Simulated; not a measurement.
# RbF, r2SCAN: a self-consistent calculation at fixed positions

Program: an electronic-structure code (development build), plane waves with its own PAW datasets. The cell matches entry 9008708 of the Crystallography Open Database, at 1.049 times its volume per atom.

## Input

Lengths are in Å, energies in eV and positions fractional. Keys for the starting density, mixing and convergence are left out.

```yaml
crystal:
  lattice:
    - [0.0, 2.865567, 2.865567]
    - [2.865567, 0.0, 2.865567]
    - [2.865567, 2.865567, 0.0]
  atoms:
    - { symbol: Rb, position: [0.0, 0.0, 0.0] }
    - { symbol: F, position: [0.5, 0.5, 0.5] }
kpoints:
  mp_grid: { grid: [5, 5, 5], shift: [0.0, 0.0, 0.0] }
magnetization:
  spin_polarized: false
scf:
  occupations: { method: fermi_dirac }
  lower_state_search: "off"
hamiltonian:
  pseudopotentials: { kind: paw }
  xc: r2scan
basis:
  ecutwfc: 500
```

## Result

- Free energy: -4090.5829 eV per cell, -2045.2915 eV per atom (its zero depends on the PAW datasets)
- Energy extrapolated to zero smearing: -4090.5829 eV per cell
- Valence electrons: 16
- k-points at the start of the run: 10
- Spin: not polarised

Electrons near each atom are the smooth valence density's integral over a sphere (radii in Å: Rb 1.40, F 0.96). The spheres may overlap, only waves up to 11 Å⁻¹ are summed, and the values aren't ionic charges.

| Atom | Electrons |
|---|---|
| Rb 1 | 7.47 |
| F 2 | 6.70 |

Long-wave Fourier components of the smooth valence density, as its integral over the cell times exp(-iG·r), in electrons:

| h k l | d, Å | Re | Im |
|---|---|---|---|
| 0 1 0 | 3.309 | -1.19 | 0.00 |
| 1 0 0 | 3.309 | -1.19 | 0.00 |
| 1 1 1 | 3.309 | -1.19 | 0.00 |
| 0 0 1 | 3.309 | -1.19 | 0.00 |
| 0 1 1 | 2.866 | 9.43 | 0.00 |
| 1 0 1 | 2.866 | 9.43 | 0.00 |
| 1 1 0 | 2.866 | 9.43 | 0.00 |
| 0 1 -1 | 2.026 | 5.94 | 0.00 |
| 1 0 -1 | 2.026 | 5.94 | 0.00 |
| 1 1 2 | 2.026 | 5.94 | 0.00 |
| 1 2 1 | 2.026 | 5.94 | 0.00 |
| 1 -1 0 | 2.026 | 5.94 | 0.00 |
| 2 1 1 | 2.026 | 5.94 | 0.00 |
| 0 2 1 | 1.728 | -2.23 | 0.00 |

This state isn't known to be the ground state.
